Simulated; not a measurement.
# Sm2Pd4Ga4, PBE: a self-consistent calculation at fixed positions

Program: an electronic-structure code (development build), plane waves with its own PAW datasets. The cell matches entry 4312427 of the Crystallography Open Database, at 1.025 times its volume per atom.

## Input

Lengths are in Å, energies in eV and positions fractional. Keys for the starting density, mixing and convergence are left out.

```yaml
crystal:
  lattice:
    - [0.0, 4.25150543, 0.0]
    - [2.12575271, -2.12575271, 5.24960606]
    - [-4.25150543, 0.0, 10.49921212]
  atoms:
    - { symbol: Sm, position: [0.0, 0.0, 0.0] }
    - { symbol: Sm, position: [0.5, 0.0, 0.5] }
    - { symbol: Pd, position: [0.125, 0.25, 0.625] }
    - { symbol: Pd, position: [0.625, 0.25, 0.125] }
    - { symbol: Pd, position: [0.375, 0.75, 0.875] }
    - { symbol: Pd, position: [0.875, 0.75, 0.375] }
    - { symbol: Ga, position: [0.1907, 0.3814, 0.1907] }
    - { symbol: Ga, position: [0.6907, 0.3814, 0.6907] }
    - { symbol: Ga, position: [0.3093, 0.6186, 0.3093] }
    - { symbol: Ga, position: [0.8093, 0.6186, 0.8093] }
kpoints:
  mp_grid: { grid: [5, 5, 3], shift: [0.0, 0.5, 0.0] }
magnetization:
  spin_polarized: true
scf:
  occupations: { method: fermi_dirac, width: 0.0706 }
hamiltonian:
  pseudopotentials: { kind: paw }
  xc: pbe
basis:
  ecutwfc: 420
```

## Result

- Free energy: -59519.9495 eV per cell, -5951.9950 eV per atom (its zero depends on the PAW datasets)
- Energy extrapolated to zero smearing: -59519.7819 eV per cell
- Valence electrons: 156
- k-points at the start of the run: 24
- Spin: collinear
- Total spin moment of the cell: about 12.0 μB

Electrons near each atom are the smooth valence density's integral over a sphere (radii in Å: Sm 1.40, Pd 1.40, Ga 1.40). The spheres may overlap, only waves up to 11 Å⁻¹ are summed, and the values aren't ionic charges. The spin moments are the program's own, from other spheres that don't overlap.

| Atom | Electrons | Spin moment, μB |
|---|---|---|
| Sm 1 | 13.69 | 5.63 |
| Sm 2 | 13.69 | 5.63 |
| Pd 3 | 17.41 | 0.03 |
| Pd 4 | 17.41 | 0.03 |
| Pd 5 | 17.41 | 0.03 |
| Pd 6 | 17.41 | 0.03 |
| Ga 7 | 12.32 | 0.01 |
| Ga 8 | 12.32 | 0.01 |
| Ga 9 | 12.32 | 0.01 |
| Ga 10 | 12.32 | 0.01 |

Long-wave Fourier components of the smooth valence density, as its integral over the cell times exp(-iG·r), in electrons:

| h k l | d, Å | Re | Im |
|---|---|---|---|
| 0 1 2 | 5.250 | -33.0 | 0.00 |
| 1 0 1 | 3.941 | -8.70 | 0.00 |
| 1 -1 -1 | 3.941 | -8.70 | 0.00 |
| 0 0 2 | 3.941 | -8.70 | 0.00 |
| 0 1 0 | 3.941 | -8.71 | 0.00 |
| 1 0 -1 | 3.006 | 7.12 | 0.00 |
| 1 -1 1 | 3.006 | 7.12 | 0.00 |
| 1 -2 -3 | 2.702 | 36.7 | 0.00 |
| 1 1 3 | 2.702 | 36.7 | 0.00 |
| 0 1 4 | 2.702 | 36.7 | 0.00 |
| 0 2 2 | 2.702 | 36.7 | 0.00 |
| 0 2 4 | 2.625 | 23.2 | 0.00 |
| 1 0 3 | 2.609 | 58.8 | 0.00 |
| 1 -1 -3 | 2.609 | 58.8 | 0.00 |

This state isn't known to be the ground state. An open f shell has many self-consistent states, and a run often ends in a higher one.
